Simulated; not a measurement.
# Mg3Tl3Ce3, a composed functional: a self-consistent calculation at fixed positions

Program: an electronic-structure code (development build), plane waves with its own PAW datasets. The cell is a slab in vacuum. It was generated, and needn't be a real material.

## Input

Lengths are in Å, energies in eV and positions fractional. Keys for the starting density, mixing and convergence are left out.

```yaml
crystal:
  lattice:
    - [7.417334, 0.0, 0.0]
    - [3.743736, -7.922693, 0.0]
    - [0.0, 0.0, 20.09550722]
  atoms:
    - { symbol: Mg, position: [0.187165, 0.971748, 0.53733878] }
    - { symbol: Mg, position: [0.937324, 0.32958, 0.42298012] }
    - { symbol: Mg, position: [0.658222, 0.162769, 0.48877037] }
    - { symbol: Tl, position: [0.84141, 0.323573, 0.5651286] }
    - { symbol: Tl, position: [0.537076, 0.90839, 0.54361295] }
    - { symbol: Tl, position: [0.348328, 0.356903, 0.42768837] }
    - { symbol: Ce, position: [0.517263, 0.575566, 0.47782533] }
    - { symbol: Ce, position: [0.929319, 0.684819, 0.47106066] }
    - { symbol: Ce, position: [0.246553, 0.334017, 0.57701988] }
kpoints:
  mp_grid: { grid: [3, 3, 1], shift: [0.0, 0.0, 0.0] }
magnetization:
  spin_polarized: false
scf:
  occupations: { method: fermi_dirac }
  lower_state_search: standard
hamiltonian:
  pseudopotentials: { kind: paw }
  xc: { exchange: r2scan, correlation: pbe }
efield:
  axis: 3
  dipole_correction: true
  amplitude: -0.271
basis:
  ecutwfc: 500
```

## Result

- Free energy: -59908.4544 eV per cell, -6656.4949 eV per atom (its zero depends on the PAW datasets)
- Energy extrapolated to zero smearing: -59908.0835 eV per cell
- Valence electrons: 105
- k-points at the start of the run: 5
- Spin: not polarised

Electrons near each atom are the smooth valence density's integral over a sphere (radii in Å: Mg 1.40, Tl 1.40, Ce 1.40). The spheres may overlap, only waves up to 11 Å⁻¹ are summed, and the values aren't ionic charges.

| Atom | Electrons |
|---|---|
| Mg 1 | 8.94 |
| Mg 2 | 8.80 |
| Mg 3 | 9.02 |
| Tl 4 | 11.43 |
| Tl 5 | 11.47 |
| Tl 6 | 11.48 |
| Ce 7 | 9.35 |
| Ce 8 | 9.27 |
| Ce 9 | 9.30 |

Long-wave Fourier components of the smooth valence density, as the integral over the cell of the density times exp(-iG·r), in electrons:

| h k l | d, Å | Re | Im |
|---|---|---|---|
| 0 0 1 | 20.096 | -97.2 | 1.76 |
| 0 0 2 | 10.048 | 76.5 | -3.08 |
| 0 1 0 | 7.923 | -11.4 | -22.7 |
| 0 1 1 | 7.371 | 9.16 | 26.7 |
| 0 1 -1 | 7.371 | 9.47 | 11.9 |
| 1 1 0 | 6.729 | -7.69 | -5.71 |
| 1 0 0 | 6.706 | -5.37 | 1.42 |
| 0 0 3 | 6.699 | -49.2 | 3.79 |
| 1 1 1 | 6.381 | 12.6 | 3.72 |
| 1 1 -1 | 6.381 | 0.12 | 6.58 |
| 1 0 1 | 6.361 | 6.34 | -2.64 |
| 1 0 -1 | 6.361 | 5.16 | -1.76 |
| 0 1 2 | 6.221 | -3.36 | -23.8 |
| 0 1 -2 | 6.221 | -4.23 | 3.27 |

This state isn't known to be the ground state. Spin polarisation was switched off, and a magnetic state may lie much lower.
